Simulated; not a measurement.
# W2Cd2O7, r2SCAN with spin-orbit coupling: a self-consistent calculation at fixed positions

Program: an electronic-structure code (development build), plane waves with its own PAW datasets. The cell is a crystal's, with a point defect. It was generated, and needn't be a real material.

## Input

Lengths are in Å, energies in eV and positions fractional. Keys for the starting density, mixing and convergence are left out.

```yaml
crystal:
  lattice:
    - [5.050892, 0.004172, -0.00029]
    - [0.004861, 5.896291, -0.001142]
    - [-0.13532, -0.0011, 5.097695]
  atoms:
    - { symbol: W, position: [0.990795, 0.177993, 0.256449] }
    - { symbol: W, position: [0.998646, 0.811975, 0.755196] }
    - { symbol: Cd, position: [0.497308, 0.307806, 0.750481] }
    - { symbol: Cd, position: [0.501224, 0.697712, 0.24706] }
    - { symbol: O, position: [0.23813, 0.366568, 0.403906] }
    - { symbol: O, position: [0.744998, 0.362944, 0.128288] }
    - { symbol: O, position: [0.760748, 0.62485, 0.622613] }
    - { symbol: O, position: [0.237429, 0.626469, 0.895684] }
    - { symbol: O, position: [0.20169, 0.093708, 0.94181] }
    - { symbol: O, position: [0.794121, 0.899133, 0.047521] }
    - { symbol: O, position: [0.203627, 0.907907, 0.456644] }
kpoints:
  mp_grid: { grid: [4, 3, 4], shift: [0.5, 0.0, 0.5] }
magnetization:
  noncollinear: true
  spin_orbit: true
scf:
  occupations: { method: fermi_dirac }
hamiltonian:
  pseudopotentials: { kind: paw_fr }
  xc: r2scan
total_charge: 1
basis:
  ecutwfc: 500
```

## Result

- Free energy: -41257.7045 eV per cell, -3750.7004 eV per atom (its zero depends on the PAW datasets)
- Energy extrapolated to zero smearing: -41257.6500 eV per cell
- Valence electrons: 109
- k-points at the start of the run: 24
- Spin: spinor wavefunctions, with every site's spin moment under 0.01 μB

Electrons near each atom are the smooth valence density's integral over a sphere (radii in Å: W 1.40, Cd 1.40, O 0.95). The spheres may overlap, only waves up to 11 Å⁻¹ are summed, and the values aren't ionic charges.

| Atom | Electrons |
|---|---|
| W 1 | 13.01 |
| W 2 | 13.53 |
| Cd 3 | 18.54 |
| Cd 4 | 18.57 |
| O 5 | 5.71 |
| O 6 | 5.77 |
| O 7 | 5.79 |
| O 8 | 5.77 |
| O 9 | 5.69 |
| O 10 | 5.77 |
| O 11 | 5.72 |

Long-wave Fourier components of the smooth valence density, as its integral over the cell times exp(-iG·r), in electrons:

| h k l | d, Å | Re | Im |
|---|---|---|---|
| 0 1 0 | 5.896 | -4.18 | 3.34 |
| 0 0 1 | 5.098 | 5.11 | -1.07 |
| 1 0 0 | 5.049 | -7.09 | -4.73 |
| 0 1 -1 | 3.857 | -1.79 | 1.31 |
| 0 1 1 | 3.856 | 9.60 | -3.11 |
| 1 1 0 | 3.838 | 17.6 | -2.64 |
| 1 -1 0 | 3.832 | 23.2 | -5.06 |
| 1 0 -1 | 3.636 | -2.36 | 4.66 |
| 1 0 1 | 3.541 | 3.50 | 4.83 |
| 1 1 -1 | 3.097 | 41.7 | 6.29 |
| 1 -1 -1 | 3.093 | -41.8 | 2.21 |
| 1 1 1 | 3.037 | -32.8 | 1.17 |
| 1 -1 1 | 3.034 | 37.7 | 5.62 |
| 0 2 0 | 2.948 | -26.2 | 4.22 |

A later search on this cell and these settings reached a state 16 meV per atom lower, so the state above isn't the ground state.
